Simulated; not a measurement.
# PbO6Li8, PBE: a self-consistent calculation at fixed positions

Program: an electronic-structure code (development build), plane waves with its own PAW datasets. The cell is a slab in vacuum. It was generated, and needn't be a real material.

## Input

Lengths are in Å, energies in eV and positions fractional. Keys for the starting density, mixing and convergence are left out.

```yaml
crystal:
  lattice:
    - [8.129168, 0.0, 0.0]
    - [0.146142, 5.419878, 0.0]
    - [0.0, 0.0, 19.86469906]
  atoms:
    - { symbol: Pb, position: [0.826219, 0.805334, 0.48212372] }
    - { symbol: O, position: [0.07148, 0.951242, 0.48336451] }
    - { symbol: O, position: [0.242265, 0.481586, 0.42789473] }
    - { symbol: O, position: [0.910643, 0.483673, 0.53494396] }
    - { symbol: O, position: [0.577222, 0.667624, 0.4792936] }
    - { symbol: O, position: [0.405071, 0.14104, 0.53453036] }
    - { symbol: O, position: [0.737128, 0.132545, 0.42899942] }
    - { symbol: Li, position: [0.694704, 0.297871, 0.5421039] }
    - { symbol: Li, position: [0.487204, 0.798294, 0.57210527] }
    - { symbol: Li, position: [0.968432, 0.169564, 0.55203421] }
    - { symbol: Li, position: [0.254087, 0.140043, 0.45802888] }
    - { symbol: Li, position: [0.124544, 0.610995, 0.50060413] }
    - { symbol: Li, position: [0.202178, 0.930671, 0.56157615] }
    - { symbol: Li, position: [0.394819, 0.46366, 0.50720508] }
    - { symbol: Li, position: [0.523847, 0.997922, 0.46189332] }
kpoints:
  mp_grid: { grid: [3, 4, 1], shift: [0.0, 0.5, 0.0] }
magnetization:
  spin_polarized: false
scf:
  occupations: { method: fermi_dirac }
  lower_state_search: "off"
hamiltonian:
  pseudopotentials: { kind: paw }
  xc: pbe
efield:
  axis: 3
  dipole_correction: true
  amplitude: -0.162
basis:
  ecutwfc: 420
```

## Result

- Free energy: -16946.7112 eV per cell, -1129.7807 eV per atom (its zero depends on the PAW datasets)
- Energy extrapolated to zero smearing: -16946.6100 eV per cell
- Valence electrons: 74
- k-points at the start of the run: 6
- Spin: not polarised

Electrons near each atom are the smooth valence density's integral over a sphere (radii in Å: Pb 1.40, O 0.95, Li 1.40). The spheres may overlap, only waves up to 11 Å⁻¹ are summed, and the values aren't ionic charges.

| Atom | Electrons |
|---|---|
| Pb 1 | 12.13 |
| O 2 | 5.64 |
| O 3 | 5.43 |
| O 4 | 5.61 |
| O 5 | 5.57 |
| O 6 | 5.60 |
| O 7 | 5.42 |
| Li 8 | 2.69 |
| Li 9 | 2.78 |
| Li 10 | 3.47 |
| Li 11 | 3.52 |
| Li 12 | 3.75 |
| Li 13 | 3.13 |
| Li 14 | 3.68 |
| Li 15 | 3.72 |

Long-wave Fourier components of the smooth valence density, as its integral over the cell times exp(-iG·r), in electrons:

| h k l | d, Å | Re | Im |
|---|---|---|---|
| 0 0 1 | 19.865 | -70.6 | -2.99 |
| 0 0 2 | 9.932 | 61.0 | 5.36 |
| 1 0 0 | 8.126 | 2.69 | 5.48 |
| 1 0 1 | 7.521 | -1.80 | -5.61 |
| 1 0 -1 | 7.521 | -3.78 | -5.38 |
| 0 0 3 | 6.622 | -47.6 | -6.56 |
| 1 0 2 | 6.289 | 1.22 | 5.66 |
| 1 0 -2 | 6.289 | 4.89 | 5.37 |
| 0 1 0 | 5.420 | 5.31 | 5.05 |
| 0 1 1 | 5.229 | -4.74 | -5.40 |
| 0 1 -1 | 5.229 | -5.54 | -5.40 |
| 1 0 3 | 5.133 | -0.91 | -5.48 |
| 1 0 -3 | 5.133 | -5.82 | -5.39 |
| 0 0 4 | 4.966 | 32.9 | 6.35 |

This state isn't known to be the ground state.
